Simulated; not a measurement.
# O2Si4N4, PBE: a self-consistent calculation at fixed positions

Program: an electronic-structure code (development build), plane waves with its own PAW datasets. The cell is strained, with displaced atoms. It was generated, and needn't be a real material.

## Input

Lengths are in Å, energies in eV and positions fractional. Keys for the starting density, mixing and convergence are left out.

```yaml
crystal:
  lattice:
    - [4.512543, 2.819346, 0.013351]
    - [4.46959, -2.749957, 0.003608]
    - [-0.00927, -0.008602, -4.953527]
  atoms:
    - { symbol: O, position: [0.223945, 0.794741, 0.758461] }
    - { symbol: O, position: [0.75255, 0.227709, 0.250863] }
    - { symbol: Si, position: [0.343641, 0.016387, 0.711522] }
    - { symbol: Si, position: [0.637484, 0.93503, 0.21728] }
    - { symbol: Si, position: [0.959835, 0.665686, 0.700996] }
    - { symbol: Si, position: [0.042791, 0.308689, 0.248756] }
    - { symbol: "N", position: [0.325485, 0.134539, 0.382554] }
    - { symbol: "N", position: [0.660464, 0.89963, 0.865122] }
    - { symbol: "N", position: [0.890532, 0.690333, 0.386595] }
    - { symbol: "N", position: [0.103616, 0.339477, 0.866748] }
kpoints:
  mp_grid: { grid: [4, 4, 4], shift: [0.5, 0.5, 0.0] }
magnetization:
  spin_polarized: false
scf:
  occupations: { method: fermi_dirac, width: 0.022 }
  lower_state_search: "off"
hamiltonian:
  pseudopotentials: { kind: paw }
  xc: pbe
basis:
  ecutwfc: 420
```

## Result

- Free energy: -5221.3463 eV per cell, -522.1346 eV per atom (its zero depends on the PAW datasets)
- Energy extrapolated to zero smearing: -5221.3463 eV per cell
- Valence electrons: 48
- k-points at the start of the run: 32
- Spin: not polarised

Electrons near each atom are the smooth valence density's integral over a sphere (radii in Å: O 0.95, Si 1.40, N 1.02). The spheres may overlap, only waves up to 11 Å⁻¹ are summed, and the values aren't ionic charges.

| Atom | Electrons |
|---|---|
| O 1 | 5.90 |
| O 2 | 5.72 |
| Si 3 | 6.34 |
| Si 4 | 5.51 |
| Si 5 | 5.81 |
| Si 6 | 5.41 |
| N 7 | 5.52 |
| N 8 | 5.35 |
| N 9 | 5.43 |
| N 10 | 5.17 |

Long-wave Fourier components of the smooth valence density, as its integral over the cell times exp(-iG·r), in electrons:

| h k l | d, Å | Re | Im |
|---|---|---|---|
| 0 0 1 | 4.954 | -1.16 | 0.73 |
| 1 0 0 | 4.766 | 5.10 | -0.14 |
| 0 1 0 | 4.700 | 6.93 | -0.14 |
| 1 1 0 | 4.491 | -11.0 | 0.32 |
| 1 0 -1 | 3.443 | -10.2 | 0.67 |
| 1 0 1 | 3.426 | 8.95 | 2.07 |
| 0 1 1 | 3.411 | -9.92 | -0.63 |
| 0 1 -1 | 3.408 | 9.93 | -1.86 |
| 1 1 -1 | 3.333 | -0.42 | -0.16 |
| 1 1 1 | 3.321 | 2.40 | -1.07 |
| 1 -1 0 | 2.784 | -6.04 | -0.86 |
| 2 1 0 | 2.654 | -6.23 | 0.20 |
| 1 2 0 | 2.620 | -4.29 | 0.19 |
| 0 0 2 | 2.477 | -9.47 | 11.8 |

This state isn't known to be the ground state.
